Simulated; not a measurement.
# Ir3Ga2, a composed functional: a self-consistent calculation at fixed positions

Program: an electronic-structure code (development build), plane waves with its own PAW datasets. The cell is a crystal's, with a point defect. It was generated, and needn't be a real material.

## Input

Lengths are in Å, energies in eV and positions fractional. Keys for the starting density, mixing and convergence are left out.

```yaml
crystal:
  lattice:
    - [5.749242, -0.008416, -0.019614]
    - [-2.881909, 4.973771, 0.023634]
    - [-0.013711, 0.01116, 3.953671]
  atoms:
    - { symbol: Ir, position: [0.523477, 0.052985, 0.489149] }
    - { symbol: Ir, position: [0.490137, 0.456279, 0.557895] }
    - { symbol: Ir, position: [0.986636, 0.499592, 0.533323] }
    - { symbol: Ga, position: [0.28054, 0.642971, 0.986859] }
    - { symbol: Ga, position: [0.725859, 0.3928, 0.998216] }
kpoints:
  mp_grid: { grid: [4, 4, 5], shift: [0.5, 0.5, 0.5] }
magnetization:
  spin_polarized: false
scf:
  occupations: { method: methfessel_paxton, width: 0.1188 }
  lower_state_search: "off"
hamiltonian:
  pseudopotentials: { kind: paw }
  xc: { exchange: rpw86, correlation: lda }
basis:
  ecutwfc: 420
```

## Result

- Free energy: -43999.9347 eV per cell, -8799.9869 eV per atom (its zero depends on the PAW datasets)
- Energy extrapolated to zero smearing: -43999.9336 eV per cell
- Valence electrons: 77
- k-points at the start of the run: 40
- Spin: not polarised

Electrons near each atom are the smooth valence density's integral over a sphere (radii in Å: Ir 1.40, Ga 1.40). The spheres may overlap, only waves up to 11 Å⁻¹ are summed, and the values aren't ionic charges.

| Atom | Electrons |
|---|---|
| Ir 1 | 15.93 |
| Ir 2 | 16.00 |
| Ir 3 | 16.22 |
| Ga 4 | 12.27 |
| Ga 5 | 12.74 |

Long-wave Fourier components of the smooth valence density, as its integral over the cell times exp(-iG·r), in electrons:

| h k l | d, Å | Re | Im |
|---|---|---|---|
| 1 -1 0 | 4.983 | -26.5 | -7.81 |
| 1 0 0 | 4.970 | -17.3 | 2.45 |
| 0 1 0 | 4.970 | -29.6 | -6.57 |
| 0 0 1 | 3.954 | -15.4 | 7.18 |
| 1 -1 -1 | 3.110 | -0.22 | 2.19 |
| 0 1 1 | 3.102 | -3.10 | 0.48 |
| 1 0 -1 | 3.099 | 5.60 | -0.74 |
| 1 0 1 | 3.089 | 7.16 | -2.65 |
| 0 1 -1 | 3.086 | -3.60 | 14.3 |
| 1 -1 1 | 3.084 | 0.42 | 5.34 |
| 2 -1 0 | 2.875 | 6.64 | 1.50 |
| 1 -2 0 | 2.874 | 9.90 | 4.00 |
| 1 1 0 | 2.867 | 5.42 | 4.84 |
| 2 -2 0 | 2.491 | 17.5 | -0.18 |

This state isn't known to be the ground state.
